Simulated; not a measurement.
# I2O4H2, r2SCAN: a self-consistent calculation at fixed positions

Program: an electronic-structure code (development build), plane waves with its own PAW datasets. The cell is a known structure type with other elements put in, at an estimated volume. It was generated, and needn't be a real material.

## Input

Lengths are in Å, energies in eV and positions fractional. Keys for the starting density, mixing and convergence are left out.

```yaml
crystal:
  lattice:
    - [-4.817578, 0.0, 0.0]
    - [0.0, 0.0, 3.809247]
    - [0.0, 7.718083, 1.904624]
  atoms:
    - { symbol: I, position: [0.75, 0.19, 0.62] }
    - { symbol: I, position: [0.25, 0.81, 0.38] }
    - { symbol: O, position: [0.75, 0.81, 0.38] }
    - { symbol: O, position: [0.25, 0.19, 0.62] }
    - { symbol: O, position: [0.75, 0.577, 0.846] }
    - { symbol: O, position: [0.25, 0.423, 0.154] }
    - { symbol: H, position: [0.0, 0.0, 0.0] }
    - { symbol: H, position: [0.5, 0.0, 0.0] }
kpoints:
  mp_grid: { grid: [4, 5, 3], shift: [0.0, 0.5, 0.0] }
magnetization:
  spin_polarized: false
scf:
  occupations: { method: fermi_dirac, width: 0.1013 }
  lower_state_search: "off"
hamiltonian:
  pseudopotentials: { kind: paw }
  xc: r2scan
basis:
  ecutwfc: 500
```

## Result

- Free energy: -17340.3217 eV per cell, -2167.5402 eV per atom (its zero depends on the PAW datasets)
- Energy extrapolated to zero smearing: -17340.2499 eV per cell
- Valence electrons: 60
- k-points at the start of the run: 24
- Spin: not polarised

Electrons near each atom are the smooth valence density's integral over a sphere (radii in Å: I 1.40, O 0.95, H 0.66). The spheres may overlap, only waves up to 11 Å⁻¹ are summed, and the values aren't ionic charges.

| Atom | Electrons |
|---|---|
| I 1 | 14.64 |
| I 2 | 14.64 |
| O 3 | 5.38 |
| O 4 | 5.38 |
| O 5 | 5.22 |
| O 6 | 5.22 |
| H 7 | 0.35 |
| H 8 | 0.35 |

Long-wave Fourier components of the smooth valence density, as its integral over the cell times exp(-iG·r), in electrons:

| h k l | d, Å | Re | Im |
|---|---|---|---|
| 0 0 1 | 7.718 | -22.2 | 0.00 |
| 1 0 1 | 4.087 | -18.0 | 0.00 |
| 1 0 -1 | 4.087 | 18.0 | 0.00 |
| 0 0 2 | 3.859 | -0.22 | 0.00 |
| 0 1 0 | 3.698 | 4.49 | 0.00 |
| 0 1 1 | 3.698 | 4.49 | 0.00 |
| 0 1 2 | 3.062 | -26.3 | 0.00 |
| 0 1 -1 | 3.062 | -26.3 | 0.00 |
| 1 0 2 | 3.012 | 3.02 | 0.00 |
| 1 0 -2 | 3.012 | -3.02 | 0.00 |
| 1 1 0 | 2.934 | 6.11 | 0.00 |
| 1 1 1 | 2.934 | -6.11 | 0.00 |
| 1 -1 0 | 2.934 | -6.11 | 0.00 |
| 1 -1 -1 | 2.934 | 6.11 | 0.00 |

This state isn't known to be the ground state.
